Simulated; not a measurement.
# O6V4, PBE: a self-consistent calculation at fixed positions

Program: an electronic-structure code (development build), plane waves with its own PAW datasets. The cell is strained, with displaced atoms. It was generated, and needn't be a real material.

## Input

Lengths are in Å, energies in eV and positions fractional. Keys for the starting density, mixing and convergence are left out.

```yaml
crystal:
  lattice:
    - [4.41199558, 2.65181458, -0.06426724]
    - [4.35296736, -2.55032665, -0.10474054]
    - [5.76965167, 0.02814825, -4.78521283]
  atoms:
    - { symbol: O, position: [0.21237441, 0.52135235, 0.23221403] }
    - { symbol: O, position: [0.4975255, 0.79524756, 0.26284155] }
    - { symbol: O, position: [0.79431338, 0.50532635, 0.75727415] }
    - { symbol: O, position: [0.49203962, 0.18552191, 0.75924381] }
    - { symbol: O, position: [0.20491514, 0.81144923, 0.74106762] }
    - { symbol: O, position: [0.82051798, 0.18823815, 0.25414221] }
    - { symbol: V, position: [0.76763983, 0.75799321, 0.95736253] }
    - { symbol: V, position: [0.23069904, 0.2080796, 0.55733412] }
    - { symbol: V, position: [0.22161816, 0.233847, 0.04125832] }
    - { symbol: V, position: [0.77436558, 0.77922091, 0.45960813] }
kpoints:
  mp_grid: { grid: [5, 5, 4], shift: [0.0, 0.5, 0.0] }
magnetization:
  spin_polarized: false
scf:
  occupations: { method: gaussian, width: 0.2661 }
  lower_state_search: "off"
hamiltonian:
  pseudopotentials: { kind: paw }
  xc: pbe
basis:
  ecutwfc: 420
```

## Result

- Free energy: -15050.7400 eV per cell, -1505.0740 eV per atom (its zero depends on the PAW datasets)
- Energy extrapolated to zero smearing: -15050.6206 eV per cell
- Valence electrons: 88
- k-points at the start of the run: 51
- Spin: not polarised

Electrons near each atom are the smooth valence density's integral over a sphere (radii in Å: O 0.95, V 1.40). The spheres may overlap, only waves up to 11 Å⁻¹ are summed, and the values aren't ionic charges.

| Atom | Electrons |
|---|---|
| O 1 | 5.63 |
| O 2 | 5.63 |
| O 3 | 5.71 |
| O 4 | 5.72 |
| O 5 | 6.26 |
| O 6 | 6.31 |
| V 7 | 13.49 |
| V 8 | 14.30 |
| V 9 | 14.38 |
| V 10 | 14.43 |

Long-wave Fourier components of the smooth valence density, as its integral over the cell times exp(-iG·r), in electrons:

| h k l | d, Å | Re | Im |
|---|---|---|---|
| 0 0 1 | 4.673 | 0.57 | 1.14 |
| 1 0 1 | 4.285 | 0.83 | -1.05 |
| 0 1 1 | 4.242 | -2.21 | -0.33 |
| 1 1 1 | 4.178 | 0.12 | -2.77 |
| 1 0 0 | 3.819 | 1.49 | -0.62 |
| 1 1 2 | 3.722 | -38.9 | 0.45 |
| 0 1 0 | 3.717 | 2.88 | 1.24 |
| 0 1 2 | 2.770 | -9.95 | 0.18 |
| 1 0 2 | 2.753 | -11.6 | -0.22 |
| 1 1 0 | 2.732 | -25.9 | -2.01 |
| 1 -1 0 | 2.600 | 18.7 | -0.31 |
| 2 1 2 | 2.572 | -9.04 | 0.91 |
| 1 2 2 | 2.523 | -7.35 | 0.68 |
| 1 0 -1 | 2.396 | -0.20 | 0.23 |

This state isn't known to be the ground state.
